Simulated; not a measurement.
# Cr2Cl2O2, PBEsol: a self-consistent calculation at fixed positions

Program: an electronic-structure code (development build), plane waves with its own PAW datasets. The cell is a known structure type with other elements put in, at an estimated volume. It was generated, and needn't be a real material.

## Input

Lengths are in Å, energies in eV and positions fractional. Keys for the starting density, mixing and convergence are left out.

```yaml
crystal:
  lattice:
    - [3.73281814, 0.0, 0.0]
    - [0.0, 3.32900412, 0.0]
    - [0.0, 0.0, 7.90884689]
  atoms:
    - { symbol: Cr, position: [0.0, 0.5, 0.122] }
    - { symbol: Cr, position: [0.5, 0.0, 0.878] }
    - { symbol: Cl, position: [0.0, 0.0, 0.32] }
    - { symbol: Cl, position: [0.5, 0.5, 0.68] }
    - { symbol: O, position: [0.0, 0.0, 0.935] }
    - { symbol: O, position: [0.5, 0.5, 0.065] }
kpoints:
  mp_grid: { grid: [5, 5, 3], shift: [0.0, 0.5, 0.5] }
magnetization:
  spin_polarized: false
scf:
  occupations: { method: fermi_dirac }
  lower_state_search: "off"
hamiltonian:
  pseudopotentials: { kind: paw }
  xc: pbesol
basis:
  ecutwfc: 420
```

## Result

- Free energy: -9943.2456 eV per cell, -1657.2076 eV per atom (its zero depends on the PAW datasets)
- Energy extrapolated to zero smearing: -9943.0647 eV per cell
- Valence electrons: 54
- k-points at the start of the run: 18
- Spin: not polarised

Electrons near each atom are the smooth valence density's integral over a sphere (radii in Å: Cr 1.40, Cl 1.28, O 0.95). The spheres may overlap, only waves up to 11 Å⁻¹ are summed, and the values aren't ionic charges.

| Atom | Electrons |
|---|---|
| Cr 1 | 13.82 |
| Cr 2 | 13.82 |
| Cl 3 | 6.25 |
| Cl 4 | 6.25 |
| O 5 | 5.66 |
| O 6 | 5.66 |

Long-wave Fourier components of the smooth valence density, as its integral over the cell times exp(-iG·r), in electrons:

| h k l | d, Å | Re | Im |
|---|---|---|---|
| 0 0 1 | 7.909 | 23.9 | 0.00 |
| 0 0 2 | 3.954 | 1.65 | 0.00 |
| 1 0 1 | 3.376 | 0.00 | -17.3 |
| 1 0 -1 | 3.376 | 0.00 | 17.3 |
| 0 1 1 | 3.068 | 0.00 | 10.1 |
| 0 1 -1 | 3.068 | 0.00 | -10.1 |
| 1 0 2 | 2.715 | 0.00 | -6.86 |
| 1 0 -2 | 2.715 | 0.00 | 6.86 |
| 0 0 3 | 2.636 | -3.21 | 0.00 |
| 0 1 2 | 2.547 | 0.00 | 26.2 |
| 0 1 -2 | 2.547 | 0.00 | -26.2 |
| 1 1 0 | 2.485 | -3.57 | 0.00 |
| 1 -1 0 | 2.485 | -3.57 | 0.00 |
| 1 1 1 | 2.370 | -6.40 | 0.00 |

This state isn't known to be the ground state.
